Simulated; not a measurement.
# Mn3GaC, PBE: a self-consistent calculation at fixed positions

Program: an electronic-structure code (development build), plane waves with its own PAW datasets. The cell is a crystal's, with a point defect. It was generated, and needn't be a real material.

## Input

Lengths are in Å, energies in eV and positions fractional. Keys for the starting density, mixing and convergence are left out.

```yaml
crystal:
  lattice:
    - [3.88001, -0.002595, 0.002125]
    - [-0.002595, 3.826147, 0.018464]
    - [0.002125, 0.018464, 3.85161]
  atoms:
    - { symbol: Mn, position: [0.986498, 0.012018, 0.990595] }
    - { symbol: Mn, position: [0.990836, 0.49389, 0.493978] }
    - { symbol: Ga, position: [0.497154, 0.001919, 0.531317] }
    - { symbol: Mn, position: [0.470968, 0.512085, 0.982946] }
    - { symbol: C, position: [0.531703, 0.497645, 0.484313] }
kpoints:
  mp_grid: { grid: [5, 5, 5], shift: [0.0, 0.5, 0.5] }
magnetization:
  spin_polarized: false
scf:
  occupations: { method: fermi_dirac }
  lower_state_search: "off"
hamiltonian:
  pseudopotentials: { kind: paw }
  xc: pbe
basis:
  ecutwfc: 420
```

## Result

- Free energy: -15727.4830 eV per cell, -3145.4966 eV per atom (its zero depends on the PAW datasets)
- Energy extrapolated to zero smearing: -15727.3096 eV per cell
- Valence electrons: 62
- k-points at the start of the run: 63
- Spin: not polarised

Electrons near each atom are the smooth valence density's integral over a sphere (radii in Å: Mn 1.40, Ga 1.40, C 1.06). The spheres may overlap, only waves up to 11 Å⁻¹ are summed, and the values aren't ionic charges.

| Atom | Electrons |
|---|---|
| Mn 1 | 14.48 |
| Mn 2 | 15.24 |
| Ga 3 | 12.84 |
| Mn 4 | 15.17 |
| C 5 | 4.33 |

Long-wave Fourier components of the smooth valence density, as its integral over the cell times exp(-iG·r), in electrons:

| h k l | d, Å | Re | Im |
|---|---|---|---|
| 1 0 0 | 3.880 | -1.02 | -0.08 |
| 0 0 1 | 3.852 | -1.06 | 3.27 |
| 0 1 0 | 3.826 | -4.56 | -0.62 |
| 1 0 1 | 2.735 | 1.12 | -4.12 |
| 1 0 -1 | 2.732 | 0.65 | 0.49 |
| 0 1 1 | 2.728 | 3.44 | 2.34 |
| 1 -1 0 | 2.726 | 2.79 | 3.15 |
| 1 1 0 | 2.722 | 3.23 | -0.29 |
| 0 1 -1 | 2.701 | 3.47 | -1.29 |
| 1 -1 -1 | 2.232 | 30.6 | 4.14 |
| 1 1 1 | 2.231 | 30.4 | 2.16 |
| 1 -1 1 | 2.219 | 29.8 | 4.18 |
| 1 1 -1 | 2.215 | 30.5 | 2.03 |
| 2 0 0 | 1.940 | 28.8 | 4.39 |

This state isn't known to be the ground state.
